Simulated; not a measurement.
# NaZn15Se16, r2SCAN: a self-consistent calculation at fixed positions

Program: an electronic-structure code (development build), plane waves with its own PAW datasets. The cell is a crystal's, with a point defect. It was generated, and needn't be a real material.

## Input

Lengths are in Å, energies in eV and positions fractional. Keys for the starting density, mixing and convergence are left out.

```yaml
crystal:
  lattice:
    - [-5.73677978, 5.73677978, 5.73677978]
    - [5.73677978, -5.73677978, 5.73677978]
    - [5.73677978, 5.73677978, -5.73677978]
  atoms:
    - { symbol: Na, position: [0.0, 0.0, 0.0] }
    - { symbol: Zn, position: [0.0, 0.25, 0.75] }
    - { symbol: Zn, position: [0.0, 0.5, 0.5] }
    - { symbol: Zn, position: [0.0, 0.75, 0.25] }
    - { symbol: Zn, position: [0.25, 0.0, 0.75] }
    - { symbol: Zn, position: [0.25, 0.25, 0.5] }
    - { symbol: Zn, position: [0.25, 0.5, 0.25] }
    - { symbol: Zn, position: [0.25, 0.75, 0.0] }
    - { symbol: Zn, position: [0.5, 0.0, 0.5] }
    - { symbol: Zn, position: [0.5, 0.25, 0.25] }
    - { symbol: Zn, position: [0.5, 0.5, 0.0] }
    - { symbol: Zn, position: [0.5, 0.75, 0.75] }
    - { symbol: Zn, position: [0.75, 0.0, 0.25] }
    - { symbol: Zn, position: [0.75, 0.25, 0.0] }
    - { symbol: Zn, position: [0.75, 0.5, 0.75] }
    - { symbol: Zn, position: [0.75, 0.75, 0.5] }
    - { symbol: Se, position: [0.25, 0.25, 0.25], spin: 0.25 }
    - { symbol: Se, position: [0.25, 0.5, 0.0] }
    - { symbol: Se, position: [0.25, 0.75, 0.75] }
    - { symbol: Se, position: [0.25, 0.0, 0.5] }
    - { symbol: Se, position: [0.5, 0.25, 0.0] }
    - { symbol: Se, position: [0.5, 0.5, 0.75] }
    - { symbol: Se, position: [0.5, 0.75, 0.5] }
    - { symbol: Se, position: [0.5, 0.0, 0.25] }
    - { symbol: Se, position: [0.75, 0.25, 0.75] }
    - { symbol: Se, position: [0.75, 0.5, 0.5] }
    - { symbol: Se, position: [0.75, 0.75, 0.25] }
    - { symbol: Se, position: [0.75, 0.0, 0.0], spin: 0.25 }
    - { symbol: Se, position: [0.0, 0.25, 0.5] }
    - { symbol: Se, position: [0.0, 0.5, 0.25] }
    - { symbol: Se, position: [0.0, 0.75, 0.0], spin: 0.25 }
    - { symbol: Se, position: [0.0, 0.0, 0.75], spin: 0.25 }
kpoints:
  mp_grid: { grid: [3, 3, 3], shift: [0.0, 0.0, 0.0] }
magnetization:
  spin_polarized: true
scf:
  occupations: { method: gaussian, width: 0.0131 }
hamiltonian:
  pseudopotentials: { kind: paw }
  xc: r2scan
basis:
  ecutwfc: 500
```

## Result

- Free energy: -139049.2386 eV per cell, -4345.2887 eV per atom (its zero depends on the PAW datasets)
- Energy extrapolated to zero smearing: -139049.2378 eV per cell
- Valence electrons: 445
- k-points at the start of the run: 4
- Spin: collinear, with every site's spin moment under 0.01 μB

Electrons near each atom are the smooth valence density's integral over a sphere (radii in Å: Na 1.40, Zn 1.40, Se 1.40). The spheres may overlap, only waves up to 11 Å⁻¹ are summed, and the values aren't ionic charges.

| Atom | Electrons |
|---|---|
| Na 1 | 8.73 |
| Zn 2 | 11.22 |
| Zn 3 | 11.24 |
| Zn 4 | 11.22 |
| Zn 5 | 11.22 |
| Zn 6 | 11.22 |
| Zn 7 | 11.22 |
| Zn 8 | 11.22 |
| Zn 9 | 11.24 |
| Zn 10 | 11.22 |
| Zn 11 | 11.24 |
| Zn 12 | 11.22 |
| Zn 13 | 11.22 |
| Zn 14 | 11.22 |
| Zn 15 | 11.22 |
| Zn 16 | 11.22 |
| Se 17 | 15.11 |
| Se 18 | 15.12 |
| Se 19 | 15.12 |
| Se 20 | 15.12 |
| Se 21 | 15.12 |
| Se 22 | 15.12 |
| Se 23 | 15.12 |
| Se 24 | 15.12 |
| Se 25 | 15.12 |
| Se 26 | 15.12 |
| Se 27 | 15.12 |
| Se 28 | 15.11 |
| Se 29 | 15.12 |
| Se 30 | 15.12 |
| Se 31 | 15.11 |
| Se 32 | 15.11 |

Long-wave Fourier components of the smooth valence density, as its integral over the cell times exp(-iG·r), in electrons:

| h k l | d, Å | Re | Im |
|---|---|---|---|
| 1 0 -1 | 8.113 | -2.70 | 0.00 |
| 1 -1 0 | 8.113 | -2.70 | 0.00 |
| 0 0 1 | 8.113 | -2.70 | 0.00 |
| 0 1 0 | 8.113 | -2.70 | 0.00 |
| 0 1 -1 | 8.113 | -2.70 | 0.00 |
| 1 0 0 | 8.113 | -2.70 | 0.00 |
| 1 -1 -1 | 5.737 | -2.59 | 0.00 |
| 1 1 -1 | 5.737 | -2.59 | 0.00 |
| 1 -1 1 | 5.737 | -2.59 | 0.00 |
| 2 -1 -1 | 4.684 | -2.35 | -0.12 |
| 0 1 1 | 4.684 | -2.35 | 0.12 |
| 0 1 -2 | 4.684 | -2.35 | 0.12 |
| 0 2 -1 | 4.684 | -2.35 | -0.12 |
| 1 0 1 | 4.684 | -2.35 | 0.12 |

This state isn't known to be the ground state.
